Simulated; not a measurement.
# Ag5Sr, r2SCAN: a self-consistent calculation at fixed positions

Program: an electronic-structure code (development build), plane waves with its own PAW datasets. The cell matches entry 1509929 of the Crystallography Open Database, at 1.024 times its volume per atom.

## Input

Lengths are in Å, energies in eV and positions fractional. Keys for the starting density, mixing and convergence are left out.

```yaml
crystal:
  lattice:
    - [5.71959178, 0.0, 0.0]
    - [-2.85979589, 4.95330758, 0.0]
    - [0.0, 0.0, 4.65529418]
  atoms:
    - { symbol: Ag, position: [0.3333, 0.6667, 0.0] }
    - { symbol: Ag, position: [0.6666, 0.3333, 0.0] }
    - { symbol: Ag, position: [0.5, 0.0, 0.5] }
    - { symbol: Ag, position: [0.5, 0.5, 0.5] }
    - { symbol: Ag, position: [0.0, 0.5, 0.5] }
    - { symbol: Sr, position: [0.0, 0.0, 0.0] }
kpoints:
  mp_grid: { grid: [4, 4, 4], shift: [0.0, 0.0, 0.5] }
magnetization:
  spin_polarized: false
scf:
  occupations: { method: fermi_dirac, width: 0.145 }
  lower_state_search: "off"
hamiltonian:
  pseudopotentials: { kind: paw }
  xc: r2scan
basis:
  ecutwfc: 500
```

## Result

- Free energy: -41575.8712 eV per cell, -6929.3119 eV per atom (its zero depends on the PAW datasets)
- Energy extrapolated to zero smearing: -41575.7745 eV per cell
- Valence electrons: 105
- k-points at the start of the run: 14
- Spin: not polarised

Electrons near each atom are the smooth valence density's integral over a sphere (radii in Å: Ag 1.40, Sr 1.40). The spheres may overlap, only waves up to 11 Å⁻¹ are summed, and the values aren't ionic charges.

| Atom | Electrons |
|---|---|
| Ag 1 | 18.11 |
| Ag 2 | 18.11 |
| Ag 3 | 18.11 |
| Ag 4 | 18.10 |
| Ag 5 | 18.10 |
| Sr 6 | 7.97 |

Long-wave Fourier components of the smooth valence density, as its integral over the cell times exp(-iG·r), in electrons:

| h k l | d, Å | Re | Im |
|---|---|---|---|
| 1 0 0 | 4.953 | -25.4 | -0.01 |
| 1 -1 0 | 4.953 | -25.4 | -0.01 |
| 0 1 0 | 4.953 | -25.4 | 0.00 |
| 0 0 1 | 4.655 | -9.06 | 0.00 |
| 1 0 1 | 3.392 | 5.24 | 0.00 |
| 1 0 -1 | 3.392 | 5.24 | 0.00 |
| 1 -1 1 | 3.392 | 5.24 | 0.00 |
| 1 -1 -1 | 3.392 | 5.24 | 0.00 |
| 0 1 1 | 3.392 | 5.25 | 0.00 |
| 0 1 -1 | 3.392 | 5.25 | 0.00 |
| 2 -1 0 | 2.860 | 16.5 | 0.02 |
| 1 1 0 | 2.860 | 16.5 | 0.01 |
| 1 -2 0 | 2.860 | 16.5 | 0.01 |
| 2 0 0 | 2.477 | 25.0 | -0.01 |

This state isn't known to be the ground state.
